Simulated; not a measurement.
# AuCu3, PBE0: a self-consistent calculation at fixed positions

Program: an electronic-structure code (development build), plane waves with its own PAW datasets. The cell matches entry 5910053 of the Crystallography Open Database, at 0.978 times its volume per atom.

## Input

Lengths are in Å, energies in eV and positions fractional. Keys for the starting density, mixing and convergence are left out.

```yaml
crystal:
  lattice:
    - [3.720252, 0.0, 0.0]
    - [0.0, 3.720252, 0.0]
    - [0.0, 0.0, 3.720252]
  atoms:
    - { symbol: Au, position: [0.0, 0.0, 0.0] }
    - { symbol: Cu, position: [0.0, 0.5, 0.5], spin: 1.0 }
    - { symbol: Cu, position: [0.5, 0.0, 0.5], spin: -1.0 }
    - { symbol: Cu, position: [0.5, 0.5, 0.0], spin: 1.0 }
kpoints:
  mp_grid: { grid: [3, 3, 3], shift: [0, 0, 0] }
magnetization:
  spin_polarized: true
scf:
  occupations: { method: fermi_dirac, width: 0.0824 }
hamiltonian:
  pseudopotentials: { kind: paw }
  xc: pbe0
basis:
  ecutwfc: 420
```

## Result

The hybrid ran on the mesh above. Its free energy and density were then corrected to a 5×5×5 mesh, by adding the change that a PBE run showed between the two meshes.

- Free energy: -33022.3174 eV per cell, -8255.5794 eV per atom (its zero depends on the PAW datasets)
- Valence electrons: 76
- k-points at the start of the run: 6
- Spin: collinear
- Total spin moment of the cell: about 0.2 μB

Electrons near each atom are the smooth valence density's integral over a sphere (radii in Å: Au 1.40, Cu 1.40). The spheres may overlap, only waves up to 11 Å⁻¹ are summed, and the values aren't ionic charges. The spin moments are the program's own, from other spheres that don't overlap.

| Atom | Electrons | Spin moment, μB |
|---|---|---|
| Au 1 | 18.03 | 0.07 |
| Cu 2 | 18.76 | 0.02 |
| Cu 3 | 18.76 | 0.06 |
| Cu 4 | 18.76 | 0.02 |

Long-wave Fourier components of the smooth valence density, as its integral over the cell times exp(-iG·r), in electrons:

| h k l | d, Å | Re | Im |
|---|---|---|---|
| 0 0 1 | 3.720 | -2.14 | 0.00 |
| 0 1 0 | 3.720 | -2.16 | 0.00 |
| 1 0 0 | 3.720 | -2.14 | 0.00 |
| 0 1 1 | 2.631 | -3.43 | 0.00 |
| 0 1 -1 | 2.631 | -3.43 | 0.00 |
| 1 0 1 | 2.631 | -3.44 | 0.00 |
| 1 0 -1 | 2.631 | -3.44 | 0.00 |
| 1 1 0 | 2.631 | -3.43 | 0.00 |
| 1 -1 0 | 2.631 | -3.43 | 0.00 |
| 1 1 1 | 2.148 | 44.0 | 0.00 |
| 1 1 -1 | 2.148 | 44.0 | 0.00 |
| 1 -1 1 | 2.148 | 44.0 | 0.00 |
| 1 -1 -1 | 2.148 | 44.0 | 0.00 |
| 0 0 2 | 1.860 | 38.5 | 0.00 |

This state isn't known to be the ground state.
